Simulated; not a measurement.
# Ca2W2O8, r2SCAN: a self-consistent calculation at fixed positions

Program: an electronic-structure code (development build), plane waves with its own PAW datasets. The cell matches entry 9009626 of the Crystallography Open Database, at 1.043 times its volume per atom.

## Input

Lengths are in Å, energies in eV and positions fractional. Keys for the starting density, mixing and convergence are left out.

```yaml
crystal:
  lattice:
    - [-2.65821423, 2.65821423, 5.76660459]
    - [2.65821423, -2.65821423, 5.76660459]
    - [2.65821423, 2.65821423, -5.76660459]
  atoms:
    - { symbol: Ca, position: [0.875, 0.625, 0.25] }
    - { symbol: Ca, position: [0.125, 0.375, 0.75] }
    - { symbol: W, position: [0.375, 0.125, 0.25] }
    - { symbol: W, position: [0.625, 0.875, 0.75] }
    - { symbol: O, position: [0.2192, 0.3613, 0.1593] }
    - { symbol: O, position: [0.8613, 0.202, 0.1421] }
    - { symbol: O, position: [0.702, 0.0599, 0.3407] }
    - { symbol: O, position: [0.5599, 0.7192, 0.3579] }
    - { symbol: O, position: [0.7808, 0.6387, 0.8407] }
    - { symbol: O, position: [0.1387, 0.798, 0.8579] }
    - { symbol: O, position: [0.298, 0.9401, 0.6593] }
    - { symbol: O, position: [0.4401, 0.2808, 0.6421] }
kpoints:
  mp_grid: { grid: [4, 4, 5], shift: [0.5, 0.5, 0.5] }
magnetization:
  spin_polarized: false
scf:
  occupations: { method: fermi_dirac }
  lower_state_search: "off"
hamiltonian:
  pseudopotentials: { kind: paw }
  xc: r2scan
basis:
  ecutwfc: 500
```

## Result

- Free energy: -29000.1987 eV per cell, -2416.6832 eV per atom (its zero depends on the PAW datasets)
- Energy extrapolated to zero smearing: -29000.1987 eV per cell
- Valence electrons: 96
- k-points at the start of the run: 40
- Spin: not polarised

Electrons near each atom are the smooth valence density's integral over a sphere (radii in Å: Ca 1.40, W 1.40, O 0.95). The spheres may overlap, only waves up to 11 Å⁻¹ are summed, and the values aren't ionic charges.

| Atom | Electrons |
|---|---|
| Ca 1 | 8.38 |
| Ca 2 | 8.38 |
| W 3 | 13.74 |
| W 4 | 13.74 |
| O 5 | 5.78 |
| O 6 | 5.78 |
| O 7 | 5.78 |
| O 8 | 5.78 |
| O 9 | 5.78 |
| O 10 | 5.78 |
| O 11 | 5.78 |
| O 12 | 5.78 |

Long-wave Fourier components of the smooth valence density, as its integral over the cell times exp(-iG·r), in electrons:

| h k l | d, Å | Re | Im |
|---|---|---|---|
| 0 1 0 | 4.828 | 8.14 | 0.00 |
| 0 1 -1 | 4.828 | 8.14 | 0.00 |
| 1 0 0 | 4.828 | -8.14 | 0.00 |
| 1 0 -1 | 4.828 | 8.14 | 0.00 |
| 0 2 -1 | 3.149 | 27.1 | 0.00 |
| 1 1 0 | 3.149 | -27.1 | 0.00 |
| 1 1 -2 | 3.149 | 27.1 | 0.00 |
| 2 0 -1 | 3.149 | -27.1 | 0.00 |
| 1 2 -2 | 3.115 | 8.89 | 0.00 |
| 1 2 -1 | 3.115 | -8.89 | 0.00 |
| 2 1 -2 | 3.115 | -8.89 | 0.00 |
| 2 1 -1 | 3.115 | -8.89 | 0.00 |
| 2 2 -2 | 2.883 | -5.25 | 0.00 |
| 1 -1 1 | 2.658 | -0.81 | 0.00 |

This state isn't known to be the ground state.
